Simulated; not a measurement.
# F6TiRb2K, PBE +U: a self-consistent calculation at fixed positions

Program: an electronic-structure code (development build), plane waves with its own PAW datasets. The cell is strained, with displaced atoms. It was generated, and needn't be a real material.

## Input

Lengths are in Å, energies in eV and positions fractional. Keys for the starting density, mixing and convergence are left out.

```yaml
crystal:
  lattice:
    - [-0.259184, 4.365846, 4.343789]
    - [4.210324, -0.175426, 4.26003]
    - [4.199632, 4.271396, -0.164734]
  atoms:
    - { symbol: F, position: [0.785913, 0.222753, 0.181958] }
    - { symbol: F, position: [0.22201, 0.808158, 0.224735] }
    - { symbol: F, position: [0.211027, 0.781405, 0.760114] }
    - { symbol: F, position: [0.766806, 0.218857, 0.795596] }
    - { symbol: F, position: [0.219083, 0.202406, 0.787733] }
    - { symbol: F, position: [0.773526, 0.760638, 0.223688] }
    - { symbol: Ti, position: [0.00337, 0.984004, 0.98837] }
    - { symbol: Rb, position: [0.25339, 0.248029, 0.272357] }
    - { symbol: Rb, position: [0.773194, 0.699201, 0.758126] }
    - { symbol: K, position: [0.50187, 0.50242, 0.503778] }
kpoints:
  mp_grid: { grid: [4, 4, 4], shift: [0.5, 0.5, 0.5] }
magnetization:
  spin_polarized: true
scf:
  occupations: { method: fermi_dirac, width: 0.0949 }
hamiltonian:
  pseudopotentials: { kind: paw }
  xc: pbe
  hubbard:
    projectors: all-electron-ortho-atomic
    sites: [{ species: Ti, l: d, u_eff: 5.24 }]
basis:
  ecutwfc: 420
```

## Result

- Free energy: -15432.4825 eV per cell, -1543.2482 eV per atom (its zero depends on the PAW datasets)
- Energy extrapolated to zero smearing: -15432.4825 eV per cell
- Valence electrons: 81
- k-points at the start of the run: 32
- Spin: collinear
- Total spin moment of the cell: about 1.0 μB

Electrons near each atom are the smooth valence density's integral over a sphere (radii in Å: F 0.96, Ti 1.40, Rb 1.40, K 1.40). The spheres may overlap, only waves up to 11 Å⁻¹ are summed, and the values aren't ionic charges. The spin moments are the program's own, from other spheres that don't overlap.

| Atom | Electrons | Spin moment, μB |
|---|---|---|
| F 1 | 6.77 | -0.01 |
| F 2 | 6.73 | 0.01 |
| F 3 | 6.78 | -0.01 |
| F 4 | 6.77 | 0.01 |
| F 5 | 6.76 | 0.01 |
| F 6 | 6.75 | 0.01 |
| Ti 7 | 12.03 | 0.67 |
| Rb 8 | 7.46 | 0.00 |
| Rb 9 | 7.46 | 0.00 |
| K 10 | 7.99 | 0.00 |

Eigenvalues of the Hubbard occupation matrices (spin up; spin down):

- Ti 7 3d: 0.09 0.10 0.17 0.20 0.99; 0.07 0.09 0.09 0.17 0.19

Long-wave Fourier components of the smooth valence density, as the integral over the cell of the density times exp(-iG·r), in electrons:

| h k l | d, Å | Re | Im |
|---|---|---|---|
| 1 0 0 | 5.219 | 10.5 | -0.01 |
| 0 1 0 | 5.085 | 8.85 | 0.64 |
| 0 0 1 | 5.070 | 10.5 | 1.17 |
| 1 1 1 | 4.819 | 9.50 | 2.21 |
| 1 0 1 | 4.399 | 17.1 | 4.99 |
| 1 1 0 | 4.378 | 17.1 | -2.79 |
| 0 1 1 | 4.323 | 17.7 | -2.35 |
| 1 -1 0 | 3.185 | 11.9 | -5.63 |
| 1 0 -1 | 3.169 | 12.4 | 1.72 |
| 0 1 -1 | 3.136 | 11.9 | -1.08 |
| 2 1 1 | 3.071 | 10.5 | 1.41 |
| 1 1 2 | 2.991 | 11.4 | -0.59 |
| 1 2 1 | 2.991 | 10.2 | -3.46 |
| 1 -1 -1 | 2.698 | -2.21 | 0.14 |

This state isn't known to be the ground state.
